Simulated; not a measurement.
# Cd2Ir4Se8, a composed functional: a self-consistent calculation at fixed positions

Program: an electronic-structure code (development build), plane waves with its own PAW datasets. The cell is a known structure type with other elements put in, at an estimated volume. It was generated, and needn't be a real material.

## Input

Lengths are in Å, energies in eV and positions fractional. Keys for the starting density, mixing and convergence are left out.

```yaml
crystal:
  lattice:
    - [0.0, 5.413675, 5.413675]
    - [5.413675, 0.0, 5.413675]
    - [5.413675, 5.413675, 0.0]
  atoms:
    - { symbol: Cd, position: [0.0, 0.0, 0.0] }
    - { symbol: Cd, position: [0.25, 0.25, 0.25] }
    - { symbol: Ir, position: [0.625, 0.625, 0.625] }
    - { symbol: Ir, position: [0.125, 0.625, 0.625] }
    - { symbol: Ir, position: [0.625, 0.625, 0.125] }
    - { symbol: Ir, position: [0.625, 0.125, 0.625] }
    - { symbol: Se, position: [0.3894, 0.3894, 0.3894] }
    - { symbol: Se, position: [0.4182, 0.8606, 0.8606] }
    - { symbol: Se, position: [0.3894, 0.3894, 0.8318] }
    - { symbol: Se, position: [0.8606, 0.4182, 0.8606] }
    - { symbol: Se, position: [0.8318, 0.3894, 0.3894] }
    - { symbol: Se, position: [0.8606, 0.8606, 0.8606] }
    - { symbol: Se, position: [0.3894, 0.8318, 0.3894] }
    - { symbol: Se, position: [0.8606, 0.8606, 0.4182] }
kpoints:
  mp_grid: { grid: [3, 3, 3], shift: [0.0, 0.0, 0.0] }
magnetization:
  spin_polarized: false
scf:
  occupations: { method: fermi_dirac }
  lower_state_search: "off"
hamiltonian:
  pseudopotentials: { kind: paw }
  xc: { exchange: pbe, correlation: none }
basis:
  ecutwfc: 420
```

## Result

- Free energy: -106988.2052 eV per cell, -7642.0147 eV per atom (its zero depends on the PAW datasets)
- Energy extrapolated to zero smearing: -106988.1943 eV per cell
- Valence electrons: 236
- k-points at the start of the run: 4
- Spin: not polarised

Electrons near each atom are the smooth valence density's integral over a sphere (radii in Å: Cd 1.40, Ir 1.40, Se 1.40). The spheres may overlap, only waves up to 11 Å⁻¹ are summed, and the values aren't ionic charges.

| Atom | Electrons |
|---|---|
| Cd 1 | 18.82 |
| Cd 2 | 18.82 |
| Ir 3 | 15.97 |
| Ir 4 | 15.97 |
| Ir 5 | 15.97 |
| Ir 6 | 15.97 |
| Se 7 | 15.14 |
| Se 8 | 15.14 |
| Se 9 | 15.14 |
| Se 10 | 15.14 |
| Se 11 | 15.14 |
| Se 12 | 15.14 |
| Se 13 | 15.14 |
| Se 14 | 15.14 |

Long-wave Fourier components of the smooth valence density, as its integral over the cell times exp(-iG·r), in electrons:

| h k l | d, Å | Re | Im |
|---|---|---|---|
| 0 0 1 | 6.251 | -14.1 | 14.1 |
| 0 1 0 | 6.251 | -14.1 | 14.1 |
| 1 0 0 | 6.251 | -14.1 | 14.1 |
| 1 1 1 | 6.251 | -14.1 | -14.1 |
| 0 1 -1 | 3.828 | 33.9 | 0.00 |
| 1 0 -1 | 3.828 | 33.9 | 0.00 |
| 1 1 2 | 3.828 | 33.9 | 0.00 |
| 1 2 1 | 3.828 | 33.9 | 0.00 |
| 1 -1 0 | 3.828 | 33.9 | 0.00 |
| 2 1 1 | 3.828 | 33.9 | 0.00 |
| 0 1 2 | 3.265 | 26.3 | 26.3 |
| 0 2 1 | 3.265 | 26.3 | 26.3 |
| 1 0 2 | 3.265 | 26.3 | 26.3 |
| 1 1 -1 | 3.265 | 26.3 | -26.3 |

This state isn't known to be the ground state.
